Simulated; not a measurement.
# Ta2I4O2, PBE: a self-consistent calculation at fixed positions

Program: an electronic-structure code (development build), plane waves with its own PAW datasets. The cell is strained, with displaced atoms. It was generated, and needn't be a real material.

## Input

Lengths are in Å, energies in eV and positions fractional. Keys for the starting density, mixing and convergence are left out.

```yaml
crystal:
  lattice:
    - [-0.003994, 4.035497, 0.004666]
    - [7.782893, -2.025661, -0.134052]
    - [2.132461, -0.010741, -7.162798]
  atoms:
    - { symbol: Ta, position: [0.00353, 0.996011, 0.723844] }
    - { symbol: Ta, position: [0.973177, 0.005422, 0.275246] }
    - { symbol: I, position: [0.136876, 0.267277, 0.934588] }
    - { symbol: I, position: [0.859039, 0.720438, 0.070703] }
    - { symbol: I, position: [0.163914, 0.31744, 0.417778] }
    - { symbol: I, position: [0.873941, 0.691327, 0.584657] }
    - { symbol: O, position: [0.511039, 0.986074, 0.703457] }
    - { symbol: O, position: [0.496467, 0.001541, 0.304457] }
kpoints:
  mp_grid: { grid: [5, 3, 3], shift: [0.5, 0.0, 0.5] }
magnetization:
  spin_polarized: false
scf:
  occupations: { method: fermi_dirac }
  lower_state_search: "off"
hamiltonian:
  pseudopotentials: { kind: paw }
  xc: pbe
basis:
  ecutwfc: 420
```

## Result

- Free energy: -51055.6068 eV per cell, -6381.9509 eV per atom (its zero depends on the PAW datasets)
- Energy extrapolated to zero smearing: -51055.6036 eV per cell
- Valence electrons: 106
- k-points at the start of the run: 23
- Spin: not polarised

Electrons near each atom are the smooth valence density's integral over a sphere (radii in Å: Ta 1.40, I 1.40, O 0.95). The spheres may overlap, only waves up to 11 Å⁻¹ are summed, and the values aren't ionic charges.

| Atom | Electrons |
|---|---|
| Ta 1 | 11.12 |
| Ta 2 | 11.16 |
| I 3 | 15.14 |
| I 4 | 15.12 |
| I 5 | 15.12 |
| I 6 | 15.14 |
| O 7 | 5.67 |
| O 8 | 5.67 |

Long-wave Fourier components of the smooth valence density, as the integral over the cell of the density times exp(-iG·r), in electrons:

| h k l | d, Å | Re | Im |
|---|---|---|---|
| 0 1 0 | 7.420 | 17.7 | 0.52 |
| 0 0 1 | 7.126 | -5.89 | -0.18 |
| 0 1 1 | 6.148 | -3.75 | 0.27 |
| 0 1 -1 | 4.505 | 1.44 | -1.36 |
| 1 -1 0 | 3.895 | 34.4 | 0.45 |
| 1 0 0 | 3.893 | 36.7 | -0.07 |
| 0 2 1 | 3.792 | -8.26 | -3.09 |
| 0 2 0 | 3.710 | -13.7 | -0.21 |
| 0 1 2 | 3.673 | 7.32 | -0.46 |
| 0 0 2 | 3.563 | 4.46 | -0.39 |
| 1 -1 -1 | 3.541 | 0.82 | 0.98 |
| 1 0 1 | 3.532 | 1.20 | 2.37 |
| 1 0 -1 | 3.311 | 2.57 | 0.24 |
| 1 -1 1 | 3.307 | 8.12 | -0.50 |

This state isn't known to be the ground state.
